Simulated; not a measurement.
# KScI2, PBE: a self-consistent calculation at fixed positions

Program: an electronic-structure code (development build), plane waves with its own PAW datasets. The cell is a known structure type with other elements put in, then strained and with its atoms displaced. It was generated, and needn't be a real material.

## Input

Lengths are in Å, energies in eV and positions fractional. Keys for the starting density, mixing and convergence are left out.

```yaml
crystal:
  lattice:
    - [4.685682, -0.000395, -0.000334]
    - [-2.343183, 4.059169, 0.000925]
    - [-2.34355, 1.354746, 8.339232]
  atoms:
    - { symbol: K, position: [0.995358, 0.974253, 0.991425] }
    - { symbol: Sc, position: [0.497411, 0.491519, 0.498393] }
    - { symbol: I, position: [0.256361, 0.74243, 0.741738] }
    - { symbol: I, position: [0.785394, 0.260014, 0.288322] }
kpoints:
  mp_grid: { grid: [5, 5, 2], shift: [0.0, 0.0, 0.5] }
magnetization:
  spin_polarized: false
scf:
  occupations: { method: gaussian, width: 0.2615 }
  lower_state_search: "off"
hamiltonian:
  pseudopotentials: { kind: paw }
  xc: pbe
basis:
  ecutwfc: 420
```

## Result

- Free energy: -18702.1730 eV per cell, -4675.5433 eV per atom (its zero depends on the PAW datasets)
- Energy extrapolated to zero smearing: -18702.0840 eV per cell
- Valence electrons: 54
- k-points at the start of the run: 25
- Spin: not polarised

Electrons near each atom are the smooth valence density's integral over a sphere (radii in Å: K 1.40, Sc 1.40, I 1.40). The spheres may overlap, only waves up to 11 Å⁻¹ are summed, and the values aren't ionic charges.

| Atom | Electrons |
|---|---|
| K 1 | 7.83 |
| Sc 2 | 9.35 |
| I 3 | 15.10 |
| I 4 | 15.09 |

Long-wave Fourier components of the smooth valence density, as its integral over the cell times exp(-iG·r), in electrons:

| h k l | d, Å | Re | Im |
|---|---|---|---|
| 0 0 1 | 8.339 | -6.51 | 0.76 |
| 0 0 2 | 4.169 | -9.82 | 5.47 |
| 0 1 0 | 4.006 | -2.96 | 0.62 |
| 1 -1 -1 | 4.006 | 1.13 | -0.84 |
| 1 0 0 | 4.006 | 0.73 | -0.28 |
| 0 1 1 | 3.861 | -10.3 | 4.25 |
| 1 -1 0 | 3.860 | -10.6 | 1.93 |
| 1 0 -1 | 3.860 | -10.7 | 0.79 |
| 1 -1 -2 | 3.405 | 33.9 | -0.33 |
| 1 0 1 | 3.404 | 33.7 | -4.18 |
| 0 1 -1 | 3.404 | 34.6 | 2.82 |
| 0 1 2 | 3.153 | 5.53 | -0.50 |
| 1 0 -2 | 3.151 | 2.82 | -0.14 |
| 1 -1 1 | 3.151 | 2.34 | -1.07 |

This state isn't known to be the ground state.
